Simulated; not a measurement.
# V2F6, r2SCAN: a self-consistent calculation at fixed positions

Program: an electronic-structure code (development build), plane waves with its own PAW datasets. The cell is a known structure type with other elements put in, at an estimated volume. It was generated, and needn't be a real material.

## Input

Lengths are in Å, energies in eV and positions fractional. Keys for the starting density, mixing and convergence are left out.

```yaml
crystal:
  lattice:
    - [0.0, 3.96315381, 3.96315381]
    - [3.96315381, 0.0, 3.96315381]
    - [3.96315381, 3.96315381, 0.0]
  atoms:
    - { symbol: V, position: [0.0, 0.0, 0.0], spin: 2.0 }
    - { symbol: V, position: [0.5, 0.5, 0.5], spin: 2.0 }
    - { symbol: F, position: [0.75, 0.25, 0.25] }
    - { symbol: F, position: [0.25, 0.75, 0.75] }
    - { symbol: F, position: [0.25, 0.75, 0.25] }
    - { symbol: F, position: [0.75, 0.25, 0.75] }
    - { symbol: F, position: [0.25, 0.25, 0.75] }
    - { symbol: F, position: [0.75, 0.75, 0.25] }
kpoints:
  mp_grid: { grid: [4, 4, 4], shift: [0.0, 0.0, 0.0] }
magnetization:
  spin_polarized: true
scf:
  occupations: { method: fermi_dirac, width: 0.0425 }
hamiltonian:
  pseudopotentials: { kind: paw }
  xc: r2scan
basis:
  ecutwfc: 500
```

## Result

- Free energy: -10701.1072 eV per cell, -1337.6384 eV per atom (its zero depends on the PAW datasets)
- Energy extrapolated to zero smearing: -10701.1072 eV per cell
- Valence electrons: 68
- k-points at the start of the run: 36 (the crystal's symmetry wasn't imposed)
- Spin: collinear
- Total spin moment of the cell: about 4.0 μB

Electrons near each atom are the smooth valence density's integral over a sphere (radii in Å: V 1.40, F 0.96). The spheres may overlap, only waves up to 11 Å⁻¹ are summed, and the values aren't ionic charges. The spin moments are the program's own, from other spheres that don't overlap.

| Atom | Electrons | Spin moment, μB |
|---|---|---|
| V 1 | 12.43 | 1.58 |
| V 2 | 12.43 | 1.58 |
| F 3 | 6.76 | 0.02 |
| F 4 | 6.76 | 0.02 |
| F 5 | 6.76 | 0.01 |
| F 6 | 6.76 | 0.01 |
| F 7 | 6.76 | 0.01 |
| F 8 | 6.76 | 0.01 |

Long-wave Fourier components of the smooth valence density, as the integral over the cell of the density times exp(-iG·r), in electrons:

| h k l | d, Å | Re | Im |
|---|---|---|---|
| 1 0 0 | 4.576 | -0.03 | 0.00 |
| 1 1 1 | 4.576 | 0.03 | 0.00 |
| 0 1 1 | 3.963 | 31.2 | 0.00 |
| 1 0 1 | 3.963 | 31.2 | 0.00 |
| 1 1 0 | 3.963 | 31.2 | 0.00 |
| 0 1 -1 | 2.802 | 4.85 | 0.00 |
| 1 0 -1 | 2.802 | 4.92 | 0.00 |
| 1 1 2 | 2.802 | 4.92 | 0.00 |
| 1 -1 0 | 2.802 | 4.92 | 0.00 |
| 1 2 1 | 2.802 | 4.92 | 0.00 |
| 2 1 1 | 2.802 | 5.02 | 0.00 |
| 1 0 2 | 2.390 | 0.05 | 0.00 |
| 1 1 -1 | 2.390 | -0.05 | 0.00 |
| 1 2 0 | 2.390 | 0.05 | 0.00 |

This state isn't known to be the ground state.
